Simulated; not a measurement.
# F6Rb2Th, PBE: a self-consistent calculation at fixed positions

Program: an electronic-structure code (development build), plane waves with its own PAW datasets. The cell matches entry 2310863 of the Crystallography Open Database, at 0.995 times its volume per atom.

## Input

Lengths are in Å, energies in eV and positions fractional. Keys for the starting density, mixing and convergence are left out.

```yaml
crystal:
  lattice:
    - [3.418731, 5.921411, 0.0]
    - [-3.418731, 5.921411, 0.0]
    - [0.0, 0.0, 3.822989]
  atoms:
    - { symbol: F, position: [0.22, 0.78, 0.5] }
    - { symbol: F, position: [0.78, 0.0, 0.5] }
    - { symbol: F, position: [0.0, 0.22, 0.5] }
    - { symbol: Rb, position: [0.3333, 0.3334, 0.5] }
    - { symbol: Rb, position: [0.6667, 0.6666, 0.5] }
    - { symbol: F, position: [0.64, 0.36, 0.0] }
    - { symbol: F, position: [0.36, 0.0, 0.0] }
    - { symbol: F, position: [0.0, 0.64, 0.0] }
    - { symbol: Th, position: [0.0, 0.0, 0.0] }
kpoints:
  mp_grid: { grid: [3, 3, 5], shift: [0.0, 0.0, 0.0] }
magnetization:
  spin_polarized: false
scf:
  occupations: { method: fermi_dirac }
  lower_state_search: "off"
hamiltonian:
  pseudopotentials: { kind: paw }
  xc: pbe
basis:
  ecutwfc: 420
```

## Result

- Free energy: -24633.7673 eV per cell, -2737.0853 eV per atom (its zero depends on the PAW datasets)
- Energy extrapolated to zero smearing: -24633.7673 eV per cell
- Valence electrons: 72
- k-points at the start of the run: 12
- Spin: not polarised

Electrons near each atom are the smooth valence density's integral over a sphere (radii in Å: F 0.96, Rb 1.40, Th 1.40). The spheres may overlap, only waves up to 11 Å⁻¹ are summed, and the values aren't ionic charges.

| Atom | Electrons |
|---|---|
| F 1 | 6.73 |
| F 2 | 6.73 |
| F 3 | 6.73 |
| Rb 4 | 7.49 |
| Rb 5 | 7.49 |
| F 6 | 6.68 |
| F 7 | 6.68 |
| F 8 | 6.68 |
| Th 9 | 8.39 |

Long-wave Fourier components of the smooth valence density, as its integral over the cell times exp(-iG·r), in electrons:

| h k l | d, Å | Re | Im |
|---|---|---|---|
| 0 1 0 | 5.921 | 8.59 | 0.00 |
| 1 0 0 | 5.921 | 8.60 | 0.00 |
| 1 1 0 | 5.921 | 8.60 | 0.00 |
| 0 0 1 | 3.823 | -5.23 | 0.00 |
| 1 -1 0 | 3.419 | 2.71 | -5.64 |
| 1 2 0 | 3.419 | 2.71 | -5.64 |
| 2 1 0 | 3.419 | 2.71 | 5.64 |
| 0 1 1 | 3.212 | -0.54 | 0.00 |
| 0 1 -1 | 3.212 | -0.54 | 0.00 |
| 1 0 1 | 3.212 | -0.54 | 0.00 |
| 1 0 -1 | 3.212 | -0.54 | 0.00 |
| 1 1 1 | 3.212 | -0.54 | 0.00 |
| 1 1 -1 | 3.212 | -0.54 | 0.00 |
| 0 2 0 | 2.961 | -1.62 | 0.00 |

This state isn't known to be the ground state.
